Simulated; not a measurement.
# H8Ba4, PBE: a self-consistent calculation at fixed positions

Program: an electronic-structure code (development build), plane waves with its own PAW datasets. The cell is a crystal's, with a point defect. It was generated, and needn't be a real material.

## Input

Lengths are in Å, energies in eV and positions fractional. Keys for the starting density, mixing and convergence are left out.

```yaml
crystal:
  lattice:
    - [6.816774, -0.065816, 0.063514]
    - [-0.040389, 4.24561, -0.02878]
    - [0.073483, -0.054259, 7.877549]
  atoms:
    - { symbol: H, position: [0.04976, 0.245412, 0.188032] }
    - { symbol: H, position: [0.510827, 0.765199, 0.701884] }
    - { symbol: H, position: [0.463291, 0.208391, 0.312416] }
    - { symbol: Ba, position: [0.977074, 0.748777, 0.826557] }
    - { symbol: Ba, position: [0.283055, 0.227639, 0.880628] }
    - { symbol: Ba, position: [0.209815, 0.735767, 0.403062] }
    - { symbol: H, position: [0.761349, 0.264388, 0.607496] }
    - { symbol: Ba, position: [0.751756, 0.797252, 0.146622] }
    - { symbol: H, position: [0.644671, 0.220715, 0.894082] }
    - { symbol: H, position: [0.908945, 0.778154, 0.413954] }
    - { symbol: H, position: [0.138813, 0.346843, 0.590163] }
    - { symbol: H, position: [0.36421, 0.820859, 0.073585] }
kpoints:
  mp_grid: { grid: [3, 4, 3], shift: [0.0, 0.0, 0.0] }
magnetization:
  spin_polarized: false
scf:
  occupations: { method: fermi_dirac }
  lower_state_search: "off"
hamiltonian:
  pseudopotentials: { kind: paw }
  xc: pbe
basis:
  ecutwfc: 420
```

## Result

- Free energy: -23922.2141 eV per cell, -1993.5178 eV per atom (its zero depends on the PAW datasets)
- Energy extrapolated to zero smearing: -23922.1738 eV per cell
- Valence electrons: 48
- k-points at the start of the run: 19
- Spin: not polarised

Electrons near each atom are the smooth valence density's integral over a sphere (radii in Å: H 0.66, Ba 1.40). The spheres may overlap, only waves up to 11 Å⁻¹ are summed, and the values aren't ionic charges.

| Atom | Electrons |
|---|---|
| H 1 | 0.59 |
| H 2 | 0.53 |
| H 3 | 0.58 |
| Ba 4 | 7.50 |
| Ba 5 | 7.49 |
| Ba 6 | 7.44 |
| H 7 | 0.50 |
| Ba 8 | 7.41 |
| H 9 | 0.58 |
| H 10 | 0.68 |
| H 11 | 0.65 |
| H 12 | 0.62 |

Long-wave Fourier components of the smooth valence density, as its integral over the cell times exp(-iG·r), in electrons:

| h k l | d, Å | Re | Im |
|---|---|---|---|
| 0 0 1 | 7.876 | 6.85 | 1.59 |
| 1 0 0 | 6.815 | 7.27 | -5.90 |
| 1 0 1 | 5.201 | 3.22 | 6.98 |
| 1 0 -1 | 5.107 | -4.42 | 1.35 |
| 0 1 0 | 4.245 | 2.34 | 8.99 |
| 0 0 2 | 3.938 | -2.26 | 8.01 |
| 0 1 -1 | 3.758 | -2.82 | -0.97 |
| 0 1 1 | 3.716 | 7.66 | -3.25 |
| 1 -1 0 | 3.634 | 3.38 | -4.63 |
| 1 1 0 | 3.573 | -5.43 | 7.11 |
| 1 0 2 | 3.437 | 8.99 | 0.11 |
| 2 0 0 | 3.408 | -6.47 | 0.92 |
| 1 0 -2 | 3.383 | -11.2 | -5.67 |
| 1 -1 1 | 3.327 | 11.0 | -0.22 |

This state isn't known to be the ground state.
